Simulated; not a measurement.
# Ag2PbCl4, Hartree-Fock: a self-consistent calculation at fixed positions

Program: an electronic-structure code (development build), plane waves with its own PAW datasets. The cell is a crystal's, with a point defect. It was generated, and needn't be a real material.

## Input

Lengths are in Å, energies in eV and positions fractional. Keys for the starting density, mixing and convergence are left out.

```yaml
crystal:
  lattice:
    - [5.325578, 0.007451, -0.014897]
    - [0.007451, 5.719451, 0.126524]
    - [-0.014897, 0.126524, 5.614568]
  atoms:
    - { symbol: Ag, position: [0.998224, 0.99981, 0.005789] }
    - { symbol: Pb, position: [0.025693, 0.500168, 0.505239] }
    - { symbol: Ag, position: [0.493969, 0.022909, 0.496178] }
    - { symbol: Cl, position: [0.252002, 0.272895, 0.214687] }
    - { symbol: Cl, position: [0.283867, 0.738177, 0.791174] }
    - { symbol: Cl, position: [0.727685, 0.740074, 0.223131] }
    - { symbol: Cl, position: [0.736835, 0.251273, 0.759431] }
kpoints:
  mp_grid: { grid: [2, 2, 2], shift: [0, 0, 0] }
magnetization:
  spin_polarized: false
scf:
  occupations: { method: fermi_dirac }
hamiltonian:
  pseudopotentials: { kind: paw }
  xc: hf
basis:
  ecutwfc: 420
```

## Result

The hybrid ran on the mesh above. Its free energy and density were then corrected to a 4×3×3 mesh, by adding the change that a PBE run showed between the two meshes.

- Free energy: -31102.0581 eV per cell, -4443.1512 eV per atom (its zero depends on the PAW datasets)
- Valence electrons: 80
- k-points at the start of the run: 8
- Spin: not polarised

Electrons near each atom are the smooth valence density's integral over a sphere (radii in Å: Ag 1.40, Pb 1.40, Cl 1.28). The spheres may overlap, only waves up to 11 Å⁻¹ are summed, and the values aren't ionic charges.

| Atom | Electrons |
|---|---|
| Ag 1 | 18.25 |
| Pb 2 | 12.00 |
| Ag 3 | 18.13 |
| Cl 4 | 6.44 |
| Cl 5 | 6.39 |
| Cl 6 | 6.39 |
| Cl 7 | 6.44 |

Long-wave Fourier components of the smooth valence density, as its integral over the cell times exp(-iG·r), in electrons:

| h k l | d, Å | Re | Im |
|---|---|---|---|
| 0 1 0 | 5.715 | 20.3 | -2.26 |
| 0 0 1 | 5.610 | -6.98 | -0.60 |
| 1 0 0 | 5.325 | 8.20 | -2.15 |
| 0 1 1 | 4.096 | 9.53 | 2.26 |
| 0 1 -1 | 3.917 | 8.93 | 3.45 |
| 1 1 0 | 3.902 | -8.91 | 2.74 |
| 1 -1 0 | 3.891 | -8.69 | 0.84 |
| 1 0 -1 | 3.873 | 20.0 | 1.59 |
| 1 0 1 | 3.852 | 19.7 | 0.53 |
| 1 -1 -1 | 3.250 | 34.9 | 17.5 |
| 1 1 1 | 3.244 | 34.5 | 12.3 |
| 1 1 -1 | 3.164 | 33.8 | -17.1 |
| 1 -1 1 | 3.147 | 34.2 | -13.5 |
| 0 2 0 | 2.858 | 18.3 | -3.43 |

This state isn't known to be the ground state.
